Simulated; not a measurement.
# Cu2Se4, a composed functional: a self-consistent calculation at fixed positions

Program: an electronic-structure code (development build), plane waves with its own PAW datasets. The cell is a slab in vacuum. It was generated, and needn't be a real material.

## Input

Lengths are in Å, energies in eV and positions fractional. Keys for the starting density, mixing and convergence are left out.

```yaml
crystal:
  lattice:
    - [6.099305, 0.0, 0.0]
    - [-0.156258, 3.754064, 0.0]
    - [0.0, 0.0, 21.58617813]
  atoms:
    - { symbol: Cu, position: [0.020064, 0.025688, 0.57453007] }
    - { symbol: Cu, position: [0.513689, 0.444329, 0.45724195] }
    - { symbol: Se, position: [0.379012, 0.989275, 0.60622951] }
    - { symbol: Se, position: [0.635661, 0.929669, 0.52962745] }
    - { symbol: Se, position: [0.132827, 0.500916, 0.48770138] }
    - { symbol: Se, position: [0.902547, 0.493515, 0.39377049] }
kpoints:
  mp_grid: { grid: [3, 5, 1], shift: [0.0, 0.0, 0.0] }
magnetization:
  spin_polarized: false
scf:
  occupations: { method: gaussian, width: 0.0928 }
  lower_state_search: "off"
hamiltonian:
  pseudopotentials: { kind: paw }
  xc:
    exchange: { pbe: { weight: 1.0, kappa: 1.018, mu: 0.219 } }
    correlation: pbe
efield:
  axis: 3
  dipole_correction: true
basis:
  ecutwfc: 420
```

## Result

- Free energy: -35138.2058 eV per cell, -5856.3676 eV per atom (its zero depends on the PAW datasets)
- Energy extrapolated to zero smearing: -35138.1900 eV per cell
- Valence electrons: 102
- k-points at the start of the run: 8
- Spin: not polarised

Electrons near each atom are the smooth valence density's integral over a sphere (radii in Å: Cu 1.40, Se 1.40). The spheres may overlap, only waves up to 11 Å⁻¹ are summed, and the values aren't ionic charges.

| Atom | Electrons |
|---|---|
| Cu 1 | 18.35 |
| Cu 2 | 18.32 |
| Se 3 | 15.01 |
| Se 4 | 15.06 |
| Se 5 | 14.90 |
| Se 6 | 14.73 |

Long-wave Fourier components of the smooth valence density, as its integral over the cell times exp(-iG·r), in electrons:

| h k l | d, Å | Re | Im |
|---|---|---|---|
| 0 0 1 | 21.586 | -91.4 | 5.21 |
| 0 0 2 | 10.793 | 63.7 | -8.65 |
| 0 0 3 | 7.195 | -29.9 | 9.17 |
| 1 0 0 | 6.094 | 1.44 | -2.22 |
| 1 0 1 | 5.865 | 9.67 | -1.90 |
| 1 0 -1 | 5.865 | -9.78 | 5.52 |
| 0 0 4 | 5.396 | 1.78 | -6.49 |
| 1 0 2 | 5.307 | -17.8 | 2.38 |
| 1 0 -2 | 5.307 | 10.6 | -4.00 |
| 1 0 3 | 4.650 | 18.9 | 2.78 |
| 1 0 -3 | 4.650 | -2.92 | -3.20 |
| 0 0 5 | 4.317 | 13.4 | 1.30 |
| 1 0 4 | 4.040 | -12.7 | -11.8 |
| 1 0 -4 | 4.040 | -10.3 | 13.1 |

This state isn't known to be the ground state.
